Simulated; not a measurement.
# YS2Pb3, a composed functional: a self-consistent calculation at fixed positions

Program: an electronic-structure code (development build), plane waves with its own PAW datasets. The cell is a known structure type with other elements put in, then strained and with its atoms displaced. It was generated, and needn't be a real material.

## Input

Lengths are in Å, energies in eV and positions fractional. Keys for the starting density, mixing and convergence are left out.

```yaml
crystal:
  lattice:
    - [7.206576, 0.293102, 0.093086]
    - [-3.349453, 5.809727, -0.184061]
    - [0.051426, -0.087725, 3.904805]
  atoms:
    - { symbol: "Y", position: [0.007535, 0.978791, 0.968111] }
    - { symbol: S, position: [0.330939, 0.667843, 0.027831] }
    - { symbol: S, position: [0.661086, 0.320543, 0.932947] }
    - { symbol: Pb, position: [0.477485, 0.979225, 0.46276] }
    - { symbol: Pb, position: [0.474617, 0.505028, 0.565903] }
    - { symbol: Pb, position: [0.990294, 0.504943, 0.445106] }
kpoints:
  mp_grid: { grid: [3, 3, 5], shift: [0.0, 0.5, 0.0] }
magnetization:
  spin_polarized: false
scf:
  occupations: { method: methfessel_paxton, width: 0.1521 }
  lower_state_search: "off"
hamiltonian:
  pseudopotentials: { kind: paw }
  xc: { exchange: r2scan, correlation: pbesol }
basis:
  ecutwfc: 500
```

## Result

- Free energy: -41489.8732 eV per cell, -6914.9789 eV per atom (its zero depends on the PAW datasets)
- Energy extrapolated to zero smearing: -41489.8729 eV per cell
- Valence electrons: 65
- k-points at the start of the run: 23
- Spin: not polarised

Electrons near each atom are the smooth valence density's integral over a sphere (radii in Å: Y 1.40, S 1.32, Pb 1.40). The spheres may overlap, only waves up to 11 Å⁻¹ are summed, and the values aren't ionic charges.

| Atom | Electrons |
|---|---|
| Y 1 | 8.59 |
| S 2 | 5.58 |
| S 3 | 5.39 |
| Pb 4 | 12.07 |
| Pb 5 | 12.06 |
| Pb 6 | 11.97 |

Long-wave Fourier components of the smooth valence density, as its integral over the cell times exp(-iG·r), in electrons:

| h k l | d, Å | Re | Im |
|---|---|---|---|
| 1 0 0 | 6.390 | -7.92 | -3.36 |
| 0 1 0 | 5.936 | -7.73 | 3.17 |
| 1 -1 0 | 5.930 | -8.52 | -0.52 |
| 0 0 1 | 3.901 | -13.3 | 0.57 |
| 1 1 0 | 3.597 | 4.35 | -0.57 |
| 2 -1 0 | 3.593 | 4.49 | -4.38 |
| 1 -2 0 | 3.349 | 3.53 | -1.97 |
| 0 1 -1 | 3.333 | 8.27 | 0.88 |
| 1 -1 1 | 3.332 | 11.4 | 7.19 |
| 1 0 1 | 3.330 | 8.95 | -2.13 |
| 1 0 -1 | 3.329 | 11.1 | 4.79 |
| 2 0 0 | 3.195 | 25.8 | 4.92 |
| 0 1 1 | 3.191 | 11.2 | -2.15 |
| 1 -1 -1 | 3.190 | 9.30 | -9.61 |

This state isn't known to be the ground state.
